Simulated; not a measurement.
# Pr2O2I2, a composed functional: a self-consistent calculation at fixed positions

Program: an electronic-structure code (development build), plane waves with its own PAW datasets. The cell is a known structure type with other elements put in, then strained and with its atoms displaced. It was generated, and needn't be a real material.

## Input

Lengths are in Å, energies in eV and positions fractional. Keys for the starting density, mixing and convergence are left out.

```yaml
crystal:
  lattice:
    - [4.413568, -0.025646, 0.038687]
    - [-0.025646, 4.353812, -0.075719]
    - [0.071026, -0.139015, 8.056065]
  atoms:
    - { symbol: Pr, position: [0.259687, 0.251569, 0.152536] }
    - { symbol: Pr, position: [0.754804, 0.732538, 0.829988] }
    - { symbol: O, position: [0.740247, 0.246699, 0.002097] }
    - { symbol: O, position: [0.262924, 0.767882, 0.996424] }
    - { symbol: I, position: [0.254975, 0.231388, 0.649791] }
    - { symbol: I, position: [0.744474, 0.753106, 0.353794] }
kpoints:
  mp_grid: { grid: [4, 4, 3], shift: [0.0, 0.0, 0.5] }
magnetization:
  spin_polarized: false
scf:
  occupations: { method: fermi_dirac }
  lower_state_search: standard
hamiltonian:
  pseudopotentials: { kind: paw }
  xc: { exchange: r2scan, correlation: pbesol }
total_charge: 1
basis:
  ecutwfc: 500
```

## Result

- Free energy: -30150.7849 eV per cell, -5025.1308 eV per atom (its zero depends on the PAW datasets)
- Energy extrapolated to zero smearing: -30150.5224 eV per cell
- Valence electrons: 71
- k-points at the start of the run: 26
- Spin: not polarised

Electrons near each atom are the smooth valence density's integral over a sphere (radii in Å: Pr 1.40, O 0.95, I 1.40). The spheres may overlap, only waves up to 11 Å⁻¹ are summed, and the values aren't ionic charges.

| Atom | Electrons |
|---|---|
| Pr 1 | 10.06 |
| Pr 2 | 10.04 |
| O 3 | 5.57 |
| O 4 | 5.57 |
| I 5 | 15.06 |
| I 6 | 15.04 |

Long-wave Fourier components of the smooth valence density, as its integral over the cell times exp(-iG·r), in electrons:

| h k l | d, Å | Re | Im |
|---|---|---|---|
| 0 0 1 | 8.052 | 4.78 | 0.90 |
| 1 0 0 | 4.413 | -1.90 | 0.03 |
| 0 1 0 | 4.352 | 1.51 | 0.02 |
| 0 0 2 | 4.026 | -3.20 | -0.46 |
| 1 0 1 | 3.898 | 6.96 | -0.31 |
| 0 1 -1 | 3.885 | -7.68 | -1.34 |
| 1 0 -1 | 3.842 | -7.80 | -1.47 |
| 0 1 1 | 3.774 | 6.28 | -0.66 |
| 1 -1 0 | 3.116 | 22.8 | -2.43 |
| 1 1 0 | 3.081 | -22.8 | -1.61 |
| 0 1 -2 | 3.007 | 30.1 | 0.69 |
| 1 0 2 | 3.000 | -29.3 | -0.24 |
| 1 0 -2 | 2.949 | 27.9 | -1.02 |
| 1 -1 1 | 2.943 | -13.1 | -0.02 |

This state isn't known to be the ground state.
